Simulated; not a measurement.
# P2Fe2Se6, PBE: a self-consistent calculation at fixed positions

Program: an electronic-structure code (development build), plane waves with its own PAW datasets. The cell is a crystal's, with a point defect. It was generated, and needn't be a real material.

## Input

Lengths are in Å, energies in eV and positions fractional. Keys for the starting density, mixing and convergence are left out.

```yaml
crystal:
  lattice:
    - [6.394177, 0.024274, -0.005651]
    - [-3.176067, 5.574356, 0.017152]
    - [-3.196034, 1.867455, 6.76758]
  atoms:
    - { symbol: P, position: [0.554428, 0.453348, 0.672163] }
    - { symbol: Fe, position: [0.833474, 0.183944, 0.495692] }
    - { symbol: Se, position: [0.205365, 0.851876, 0.484718] }
    - { symbol: Se, position: [0.518132, 0.011908, 0.750475] }
    - { symbol: Se, position: [0.963349, 0.747611, 0.765038] }
    - { symbol: Se, position: [0.254337, 0.465571, 0.716724] }
    - { symbol: P, position: [0.459521, 0.565075, 0.301097] }
    - { symbol: Se, position: [0.404389, 0.91566, 0.230163] }
    - { symbol: Se, position: [0.080798, 0.257083, 0.2471] }
    - { symbol: Fe, position: [0.728444, 0.56002, 0.249552] }
kpoints:
  mp_grid: { grid: [4, 4, 3], shift: [0.5, 0.5, 0.5] }
magnetization:
  spin_polarized: false
scf:
  occupations: { method: gaussian, width: 0.0984 }
  lower_state_search: "off"
hamiltonian:
  pseudopotentials: { kind: paw }
  xc: pbe
basis:
  ecutwfc: 420
```

## Result

- Free energy: -43280.3062 eV per cell, -4328.0306 eV per atom (its zero depends on the PAW datasets)
- Energy extrapolated to zero smearing: -43280.2714 eV per cell
- Valence electrons: 138
- k-points at the start of the run: 24
- Spin: not polarised

Electrons near each atom are the smooth valence density's integral over a sphere (radii in Å: P 1.39, Fe 1.40, Se 1.40). The spheres may overlap, only waves up to 11 Å⁻¹ are summed, and the values aren't ionic charges.

| Atom | Electrons |
|---|---|
| P 1 | 4.66 |
| Fe 2 | 15.09 |
| Se 3 | 15.00 |
| Se 4 | 14.92 |
| Se 5 | 14.86 |
| Se 6 | 15.17 |
| P 7 | 5.24 |
| Se 8 | 15.00 |
| Se 9 | 14.96 |
| Fe 10 | 15.66 |

Long-wave Fourier components of the smooth valence density, as its integral over the cell times exp(-iG·r), in electrons:

| h k l | d, Å | Re | Im |
|---|---|---|---|
| 0 0 1 | 6.760 | -32.0 | -2.57 |
| 0 1 0 | 5.379 | 5.53 | 6.72 |
| 1 0 0 | 5.370 | 2.32 | -10.3 |
| 1 -1 -1 | 5.342 | 10.3 | 2.08 |
| 0 1 1 | 4.904 | -15.5 | 5.98 |
| 1 0 -1 | 4.878 | -13.6 | 2.25 |
| 1 -1 0 | 4.848 | -19.0 | 0.05 |
| 1 0 1 | 3.751 | -2.29 | 2.44 |
| 1 -1 -2 | 3.745 | -16.8 | 1.95 |
| 0 1 -1 | 3.745 | 1.36 | 2.63 |
| 0 0 2 | 3.380 | -48.0 | -3.13 |
| 0 1 2 | 3.290 | 10.8 | -4.96 |
| 1 0 -2 | 3.277 | 18.0 | 0.59 |
| 1 -1 1 | 3.264 | 11.3 | -8.83 |

This state isn't known to be the ground state.
